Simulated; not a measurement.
# Ga2CdS4, PBE: a self-consistent calculation at fixed positions

Program: an electronic-structure code (development build), plane waves with its own PAW datasets. The cell is strained, with displaced atoms. It was generated, and needn't be a real material.

## Input

Lengths are in Å, energies in eV and positions fractional. Keys for the starting density, mixing and convergence are left out.

```yaml
crystal:
  lattice:
    - [-0.038002, 5.687926, -0.039554]
    - [5.674193, -0.038002, -0.02796]
    - [2.843353, 2.860692, -5.218647]
  atoms:
    - { symbol: Ga, position: [0.494919, 0.538474, 0.973286] }
    - { symbol: Ga, position: [0.771806, 0.258939, 0.491691] }
    - { symbol: Cd, position: [0.994944, 0.030612, 0.977541] }
    - { symbol: S, position: [0.434768, 0.440845, 0.695294] }
    - { symbol: S, position: [0.605956, 0.170575, 0.207608] }
    - { symbol: S, position: [0.847468, 0.821729, 0.715968] }
    - { symbol: S, position: [0.119539, 0.614221, 0.299099] }
kpoints:
  mp_grid: { grid: [4, 4, 4], shift: [0.5, 0.0, 0.0] }
magnetization:
  spin_polarized: false
scf:
  occupations: { method: fermi_dirac }
  lower_state_search: "off"
hamiltonian:
  pseudopotentials: { kind: paw }
  xc: pbe
basis:
  ecutwfc: 420
```

## Result

- Free energy: -19432.0735 eV per cell, -2776.0105 eV per atom (its zero depends on the PAW datasets)
- Energy extrapolated to zero smearing: -19432.0735 eV per cell
- Valence electrons: 70
- k-points at the start of the run: 32
- Spin: not polarised

Electrons near each atom are the smooth valence density's integral over a sphere (radii in Å: Ga 1.40, Cd 1.40, S 1.32). The spheres may overlap, only waves up to 11 Å⁻¹ are summed, and the values aren't ionic charges.

| Atom | Electrons |
|---|---|
| Ga 1 | 12.53 |
| Ga 2 | 12.01 |
| Cd 3 | 18.61 |
| S 4 | 5.32 |
| S 5 | 5.31 |
| S 6 | 5.47 |
| S 7 | 5.27 |

Long-wave Fourier components of the smooth valence density, as the integral over the cell of the density times exp(-iG·r), in electrons:

| h k l | d, Å | Re | Im |
|---|---|---|---|
| 0 0 1 | 5.184 | 14.1 | 3.67 |
| 1 0 1 | 5.016 | 1.74 | -9.76 |
| 0 1 1 | 4.998 | 5.14 | 7.75 |
| 1 0 0 | 4.957 | 5.56 | 12.7 |
| 0 1 0 | 4.957 | 1.82 | -10.1 |
| 1 -1 0 | 4.044 | 15.2 | 5.23 |
| 1 1 1 | 3.990 | 16.9 | -0.56 |
| 1 -1 1 | 3.193 | 28.7 | 19.4 |
| 1 1 2 | 3.188 | 34.1 | -7.95 |
| 1 -1 -1 | 3.184 | 31.6 | -10.4 |
| 1 1 0 | 3.136 | 32.4 | 4.18 |
| 1 0 2 | 2.972 | 7.38 | 11.7 |
| 0 1 2 | 2.965 | 4.42 | -10.0 |
| 0 1 -1 | 2.939 | 8.67 | 7.19 |

This state isn't known to be the ground state.
